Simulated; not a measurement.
# AlMn, PBE: a self-consistent calculation at fixed positions

Program: an electronic-structure code (development build), plane waves with its own PAW datasets. The system is an isolated atom, molecule or cluster in a periodic box.

## Input

Lengths are in Å, energies in eV and positions fractional. Keys for the starting density, mixing and convergence are left out.

```yaml
crystal:
  lattice:
    - [7.163294, 0.0, 0.0]
    - [0.0, 8.193241, 0.0]
    - [0.0, 0.0, 10.919612]
  atoms:
    - { symbol: Al, position: [0.937131, 0.545373, 0.141499] }
    - { symbol: Mn, position: [0.914066, 0.823097, 0.324773] }
kpoints:
  mp_grid: { grid: [1, 1, 1], shift: [0.0, 0.0, 0.0] }
magnetization:
  spin_polarized: false
scf:
  occupations: { method: fermi_dirac }
  lower_state_search: "off"
hamiltonian:
  pseudopotentials: { kind: paw }
  xc: pbe
basis:
  ecutwfc: 420
```

## Result

- Free energy: -4426.9257 eV per cell, -2213.4628 eV per atom (its zero depends on the PAW datasets)
- Energy extrapolated to zero smearing: -4426.5919 eV per cell
- Valence electrons: 18
- k-points at the start of the run: 1
- Spin: not polarised

Electrons near each atom are the smooth valence density's integral over a sphere (radii in Å: Al 1.40, Mn 1.40). The spheres may overlap, only waves up to 11 Å⁻¹ are summed, and the values aren't ionic charges.

| Atom | Electrons |
|---|---|
| Al 1 | 1.54 |
| Mn 2 | 13.77 |

Long-wave Fourier components of the smooth valence density, as its integral over the cell times exp(-iG·r), in electrons:

| h k l | d, Å | Re | Im |
|---|---|---|---|
| 0 0 1 | 10.920 | -4.98 | -14.9 |
| 0 1 0 | 8.193 | 4.06 | 13.4 |
| 1 0 0 | 7.163 | 13.9 | 7.95 |
| 0 1 1 | 6.554 | 7.59 | -9.19 |
| 0 1 -1 | 6.554 | -15.4 | -1.32 |
| 1 0 1 | 5.989 | 2.65 | -14.3 |
| 1 0 -1 | 5.989 | -10.8 | 8.98 |
| 0 0 2 | 5.460 | -8.16 | 8.97 |
| 1 1 0 | 5.393 | -2.81 | 12.9 |
| 1 -1 0 | 5.393 | 9.67 | -8.21 |
| 1 1 1 | 4.835 | 10.8 | -3.73 |
| 1 1 -1 | 4.835 | -11.7 | -7.97 |
| 1 -1 1 | 4.835 | -12.5 | -6.09 |
| 1 -1 -1 | 4.835 | 1.41 | 11.3 |

This state isn't known to be the ground state.
